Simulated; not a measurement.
# C5AlH13, r2SCAN: a self-consistent calculation at fixed positions

Program: an electronic-structure code (development build), plane waves with its own PAW datasets. The system is an isolated atom, molecule or cluster in a periodic box.

## Input

Lengths are in Å, energies in eV and positions fractional. Keys for the starting density, mixing and convergence are left out.

```yaml
crystal:
  lattice:
    - [15.4086, 0.0, 0.0]
    - [0.0, 15.806626, 0.0]
    - [0.0, 0.0, 17.356649]
  atoms:
    - { symbol: C, position: [0.42377539, 0.39370902, 0.625461768] }
    - { symbol: C, position: [0.436305715, 0.443998603, 0.542755192] }
    - { symbol: Al, position: [0.548477711, 0.508111755, 0.547592496] }
    - { symbol: C, position: [0.585951185, 0.55287664, 0.440689195] }
    - { symbol: C, position: [0.508724753, 0.607009521, 0.399956231] }
    - { symbol: C, position: [0.448920183, 0.531263913, 0.360677187] }
    - { symbol: H, position: [0.426135247, 0.441924592, 0.671711229] }
    - { symbol: H, position: [0.369793054, 0.362539217, 0.622439733] }
    - { symbol: H, position: [0.48177165, 0.360481294, 0.626707224] }
    - { symbol: H, position: [0.378460486, 0.482797522, 0.537681529] }
    - { symbol: H, position: [0.433596469, 0.39403588, 0.498740104] }
    - { symbol: H, position: [0.595210469, 0.515224892, 0.617276436] }
    - { symbol: H, position: [0.604515685, 0.504240706, 0.408170196] }
    - { symbol: H, position: [0.630206946, 0.599268343, 0.457184677] }
    - { symbol: H, position: [0.537531192, 0.639518706, 0.357465557] }
    - { symbol: H, position: [0.472407861, 0.63221307, 0.445996912] }
    - { symbol: H, position: [0.490756098, 0.493472445, 0.335771253] }
    - { symbol: H, position: [0.40652201, 0.565684286, 0.328288771] }
    - { symbol: H, position: [0.415996796, 0.50159506, 0.408766227] }
kpoints:
  mp_grid: { grid: [1, 1, 1], shift: [0.0, 0.0, 0.0] }
magnetization:
  spin_polarized: false
scf:
  occupations: { method: fermi_dirac, width: 0.0774 }
  lower_state_search: "off"
hamiltonian:
  pseudopotentials: { kind: paw }
  xc: r2scan
basis:
  ecutwfc: 500
```

## Result

- Free energy: -2005.0650 eV per cell, -105.5297 eV per atom (its zero depends on the PAW datasets)
- Energy extrapolated to zero smearing: -2005.0650 eV per cell
- Valence electrons: 36
- k-points at the start of the run: 1
- Spin: not polarised

Electrons near each atom are the smooth valence density's integral over a sphere (radii in Å: C 1.06, Al 1.40, H 0.66). The spheres may overlap, only waves up to 11 Å⁻¹ are summed, and the values aren't ionic charges.

| Atom | Electrons |
|---|---|
| C 1 | 4.68 |
| C 2 | 4.35 |
| Al 3 | 2.54 |
| C 4 | 4.52 |
| C 5 | 4.53 |
| C 6 | 4.71 |
| H 7 | 0.86 |
| H 8 | 1.05 |
| H 9 | 0.96 |
| H 10 | 0.88 |
| H 11 | 0.87 |
| H 12 | 0.77 |
| H 13 | 1.00 |
| H 14 | 0.95 |
| H 15 | 1.00 |
| H 16 | 0.93 |
| H 17 | 1.03 |
| H 18 | 0.98 |
| H 19 | 0.89 |

Long-wave Fourier components of the smooth valence density, as its integral over the cell times exp(-iG·r), in electrons:

| h k l | d, Å | Re | Im |
|---|---|---|---|
| 0 0 1 | 17.357 | -28.3 | -3.13 |
| 0 1 0 | 15.807 | -31.1 | 0.81 |
| 1 0 0 | 15.409 | -31.7 | -3.03 |
| 0 1 1 | 11.687 | 31.7 | 2.37 |
| 0 1 -1 | 11.687 | 17.4 | -3.97 |
| 1 0 1 | 11.523 | 26.8 | 4.90 |
| 1 0 -1 | 11.523 | 23.0 | -1.54 |
| 1 1 0 | 11.034 | 23.7 | 1.39 |
| 1 -1 0 | 11.034 | 31.1 | 3.34 |
| 1 1 1 | 9.311 | -26.1 | -4.90 |
| 1 1 -1 | 9.311 | -10.8 | 4.17 |
| 1 -1 1 | 9.311 | -19.5 | -3.89 |
| 1 -1 -1 | 9.311 | -29.7 | -0.35 |
| 0 0 2 | 8.678 | 10.9 | 4.18 |

This state isn't known to be the ground state.
